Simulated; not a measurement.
# Li3CeSb2, a composed functional: a self-consistent calculation at fixed positions

Program: an electronic-structure code (development build), plane waves with its own PAW datasets. The cell is a known structure type with other elements put in, at an estimated volume. It was generated, and needn't be a real material.

## Input

Lengths are in Å, energies in eV and positions fractional. Keys for the starting density, mixing and convergence are left out.

```yaml
crystal:
  lattice:
    - [2.32655, 4.029701, 0.0]
    - [-2.32655, 4.029701, 0.0]
    - [0.0, 0.0, 7.43621]
  atoms:
    - { symbol: Li, position: [0.3333, 0.3334, 0.647] }
    - { symbol: Li, position: [0.6667, 0.6666, 0.353] }
    - { symbol: Li, position: [0.0, 0.0, 0.5] }
    - { symbol: Ce, position: [0.0, 0.0, 0.0] }
    - { symbol: Sb, position: [0.3333, 0.3334, 0.25328] }
    - { symbol: Sb, position: [0.6667, 0.6666, 0.74672] }
kpoints:
  mp_grid: { grid: [5, 5, 3], shift: [0.0, 0.0, 0.0] }
magnetization:
  spin_polarized: false
scf:
  occupations: { method: gaussian, width: 0.0162 }
  lower_state_search: standard
hamiltonian:
  pseudopotentials: { kind: paw }
  xc: { exchange: r2scan, correlation: pbesol }
basis:
  ecutwfc: 500
```

## Result

- Free energy: -20239.1964 eV per cell, -3373.1994 eV per atom (its zero depends on the PAW datasets)
- Energy extrapolated to zero smearing: -20239.1951 eV per cell
- Valence electrons: 51
- k-points at the start of the run: 24
- Spin: not polarised

Electrons near each atom are the smooth valence density's integral over a sphere (radii in Å: Li 1.40, Ce 1.40, Sb 1.40). The spheres may overlap, only waves up to 11 Å⁻¹ are summed, and the values aren't ionic charges.

| Atom | Electrons |
|---|---|
| Li 1 | 2.70 |
| Li 2 | 2.70 |
| Li 3 | 2.44 |
| Ce 4 | 9.22 |
| Sb 5 | 13.26 |
| Sb 6 | 13.26 |

Long-wave Fourier components of the smooth valence density, as its integral over the cell times exp(-iG·r), in electrons:

| h k l | d, Å | Re | Im |
|---|---|---|---|
| 0 0 1 | 7.436 | 3.55 | 0.00 |
| 0 1 0 | 4.030 | -4.43 | 0.00 |
| 1 0 0 | 4.030 | -4.42 | 0.00 |
| 1 1 0 | 4.030 | -4.42 | 0.00 |
| 0 0 2 | 3.718 | -14.0 | 0.00 |
| 0 1 1 | 3.543 | -9.60 | 0.00 |
| 0 1 -1 | 3.543 | 20.1 | 0.00 |
| 1 1 1 | 3.543 | 20.1 | 0.00 |
| 1 1 -1 | 3.543 | -9.61 | 0.00 |
| 1 0 1 | 3.543 | -9.61 | 0.00 |
| 1 0 -1 | 3.543 | 20.1 | 0.00 |
| 0 1 2 | 2.733 | 11.8 | 0.00 |
| 0 1 -2 | 2.733 | 16.6 | 0.00 |
| 1 1 2 | 2.733 | 16.6 | 0.00 |

This state isn't known to be the ground state.
